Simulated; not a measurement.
# Ni4Pu2, PBE: a self-consistent calculation at fixed positions

Program: an electronic-structure code (development build), plane waves with its own PAW datasets. The cell matches entry 1522812 of the Crystallography Open Database, at 1.047 times its volume per atom.

## Input

Lengths are in Å, energies in eV and positions fractional. Keys for the starting density, mixing and convergence are left out.

```yaml
crystal:
  lattice:
    - [0.0, 3.635227, 3.635227]
    - [3.635227, 0.0, 3.635227]
    - [3.635227, 3.635227, 0.0]
  atoms:
    - { symbol: Ni, position: [0.625, 0.625, 0.625] }
    - { symbol: Ni, position: [0.125, 0.625, 0.625] }
    - { symbol: Ni, position: [0.625, 0.625, 0.125] }
    - { symbol: Ni, position: [0.625, 0.125, 0.625] }
    - { symbol: Pu, position: [0.0, 0.0, 0.0] }
    - { symbol: Pu, position: [0.25, 0.25, 0.25] }
kpoints:
  mp_grid: { grid: [4, 4, 4], shift: [0.0, 0.0, 0.0] }
magnetization:
  spin_polarized: false
scf:
  occupations: { method: methfessel_paxton, width: 0.0748 }
  lower_state_search: "off"
hamiltonian:
  pseudopotentials: { kind: paw }
  xc: pbe
basis:
  ecutwfc: 420
```

## Result

- Free energy: -53500.5728 eV per cell, -8916.7621 eV per atom (its zero depends on the PAW datasets)
- Energy extrapolated to zero smearing: -53500.5754 eV per cell
- Valence electrons: 104
- k-points at the start of the run: 8
- Spin: not polarised

Electrons near each atom are the smooth valence density's integral over a sphere (radii in Å: Ni 1.38, Pu 1.40). The spheres may overlap, only waves up to 11 Å⁻¹ are summed, and the values aren't ionic charges.

| Atom | Electrons |
|---|---|
| Ni 1 | 17.72 |
| Ni 2 | 17.72 |
| Ni 3 | 17.72 |
| Ni 4 | 17.72 |
| Pu 5 | 13.40 |
| Pu 6 | 13.40 |

Long-wave Fourier components of the smooth valence density, as the integral over the cell of the density times exp(-iG·r), in electrons:

| h k l | d, Å | Re | Im |
|---|---|---|---|
| 0 1 0 | 4.198 | -11.4 | 11.4 |
| 1 0 0 | 4.198 | -11.4 | 11.4 |
| 1 1 1 | 4.198 | -11.4 | -11.4 |
| 0 0 1 | 4.198 | -11.4 | 11.4 |
| 1 -1 0 | 2.571 | 11.6 | 0.00 |
| 0 1 -1 | 2.571 | 11.6 | 0.00 |
| 1 0 -1 | 2.571 | 11.6 | 0.00 |
| 1 2 1 | 2.571 | 11.6 | 0.00 |
| 2 1 1 | 2.571 | 11.6 | 0.00 |
| 1 1 2 | 2.571 | 11.6 | 0.00 |
| 0 2 1 | 2.192 | 20.1 | 20.1 |
| 1 -1 1 | 2.192 | 20.1 | -20.1 |
| 1 -1 -1 | 2.192 | 20.1 | 20.1 |
| 2 0 1 | 2.192 | 20.1 | 20.1 |

This state isn't known to be the ground state. Spin polarisation was switched off, and a magnetic state may lie much lower.
